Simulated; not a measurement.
# Sc2Te2, a composed functional: a self-consistent calculation at fixed positions

Program: an electronic-structure code (development build), plane waves with its own PAW datasets. The cell is a known structure type with other elements put in, at an estimated volume, with no exact symmetry. It was generated, and needn't be a real material.

## Input

Lengths are in Å, energies in eV and positions fractional. Keys for the starting density, mixing and convergence are left out.

```yaml
crystal:
  lattice:
    - [4.01300603, -0.01603782, 0.0220927]
    - [-2.02039235, 3.53514936, -0.00567689]
    - [0.03285379, 0.00921991, 6.01761457]
  atoms:
    - { symbol: Sc, position: [0.989941, 0.001381, 0.992707] }
    - { symbol: Sc, position: [0.951257, 0.981537, 0.501313] }
    - { symbol: Te, position: [0.301825, 0.641201, 0.245841] }
    - { symbol: Te, position: [0.64491, 0.330707, 0.746619] }
kpoints:
  mp_grid: { grid: [3, 3, 2], shift: [0, 0, 0] }
magnetization:
  spin_polarized: false
scf:
  occupations: { method: cold, width: 0.016 }
hamiltonian:
  pseudopotentials: { kind: paw }
  xc:
    exchange: pbe
    correlation: pbe
    exx: { coeff: 0.222, omega: 0.296 }
basis:
  ecutwfc: 420
```

## Result

The hybrid ran on the mesh above. Its free energy and density were then corrected to a 5×5×3 mesh, by adding the change that a PBE run showed between the two meshes.

- Free energy: -18243.5219 eV per cell, -4560.8805 eV per atom (its zero depends on the PAW datasets)
- Valence electrons: 54
- k-points at the start of the run: 10
- Spin: not polarised

Electrons near each atom are the smooth valence density's integral over a sphere (radii in Å: Sc 1.40, Te 1.40). The spheres may overlap, only waves up to 11 Å⁻¹ are summed, and the values aren't ionic charges.

| Atom | Electrons |
|---|---|
| Sc 1 | 9.86 |
| Sc 2 | 9.86 |
| Te 3 | 14.46 |
| Te 4 | 14.49 |

Long-wave Fourier components of the smooth valence density, as its integral over the cell times exp(-iG·r), in electrons:

| h k l | d, Å | Re | Im |
|---|---|---|---|
| 0 0 1 | 6.017 | 0.06 | 0.51 |
| 0 1 0 | 3.527 | 2.43 | -0.29 |
| 1 -1 0 | 3.500 | 4.37 | 1.09 |
| 1 0 0 | 3.476 | 4.06 | 0.94 |
| 0 1 1 | 3.047 | 15.7 | 1.32 |
| 0 1 -1 | 3.039 | -15.7 | -2.19 |
| 1 -1 1 | 3.036 | 16.8 | 1.32 |
| 1 0 1 | 3.024 | -16.2 | -4.36 |
| 1 -1 -1 | 3.015 | -16.6 | -2.04 |
| 0 0 2 | 3.009 | -6.44 | -0.43 |
| 1 0 -1 | 2.996 | 16.7 | 0.48 |
| 0 1 2 | 2.292 | 17.5 | 1.96 |
| 1 -1 2 | 2.291 | 16.0 | 2.45 |
| 1 0 2 | 2.287 | 15.8 | 3.49 |

This state isn't known to be the ground state.
